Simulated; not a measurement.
# SiTe2, a composed functional: a self-consistent calculation at fixed positions

Program: an electronic-structure code (development build), plane waves with its own PAW datasets. The cell matches entry 9009119 of the Crystallography Open Database, at 1.050 times its volume per atom.

## Input

Lengths are in Å, energies in eV and positions fractional. Keys for the starting density, mixing and convergence are left out.

```yaml
crystal:
  lattice:
    - [4.34949603, 0.0, 0.0]
    - [-2.17474801, 3.76677534, 0.0]
    - [0.0, 0.0, 6.81895288]
  atoms:
    - { symbol: Si, position: [0.0, 0.0, 0.0] }
    - { symbol: Te, position: [0.33333, 0.66667, 0.265] }
    - { symbol: Te, position: [0.66667, 0.33333, 0.735] }
kpoints:
  mp_grid: { grid: [5, 5, 3], shift: [0.0, 0.0, 0.0] }
magnetization:
  spin_polarized: false
scf:
  occupations: { method: gaussian, width: 0.0122 }
  lower_state_search: "off"
hamiltonian:
  pseudopotentials: { kind: paw }
  xc: { exchange: b88, correlation: pbe }
basis:
  ecutwfc: 420
```

## Result

- Free energy: -14639.5695 eV per cell, -4879.8565 eV per atom (its zero depends on the PAW datasets)
- Energy extrapolated to zero smearing: -14639.5693 eV per cell
- Valence electrons: 36
- k-points at the start of the run: 12
- Spin: not polarised

Electrons near each atom are the smooth valence density's integral over a sphere (radii in Å: Si 1.40, Te 1.40). The spheres may overlap, only waves up to 11 Å⁻¹ are summed, and the values aren't ionic charges.

| Atom | Electrons |
|---|---|
| Si 1 | 2.65 |
| Te 2 | 13.89 |
| Te 3 | 13.89 |

Long-wave Fourier components of the smooth valence density, as its integral over the cell times exp(-iG·r), in electrons:

| h k l | d, Å | Re | Im |
|---|---|---|---|
| 0 0 1 | 6.819 | 0.38 | 0.00 |
| 0 1 0 | 3.767 | -9.46 | 0.00 |
| 1 0 0 | 3.767 | -9.46 | 0.00 |
| 1 -1 0 | 3.767 | -9.46 | 0.00 |
| 0 0 2 | 3.409 | -19.0 | 0.00 |
| 0 1 1 | 3.297 | 19.5 | 0.00 |
| 0 1 -1 | 3.297 | -15.2 | 0.00 |
| 1 0 1 | 3.297 | -15.2 | 0.00 |
| 1 0 -1 | 3.297 | 19.5 | 0.00 |
| 1 -1 1 | 3.297 | 19.5 | 0.00 |
| 1 -1 -1 | 3.297 | -15.2 | 0.00 |
| 0 1 2 | 2.528 | 5.66 | 0.00 |
| 0 1 -2 | 2.528 | 10.8 | 0.00 |
| 1 0 2 | 2.528 | 10.8 | 0.00 |

This state isn't known to be the ground state.
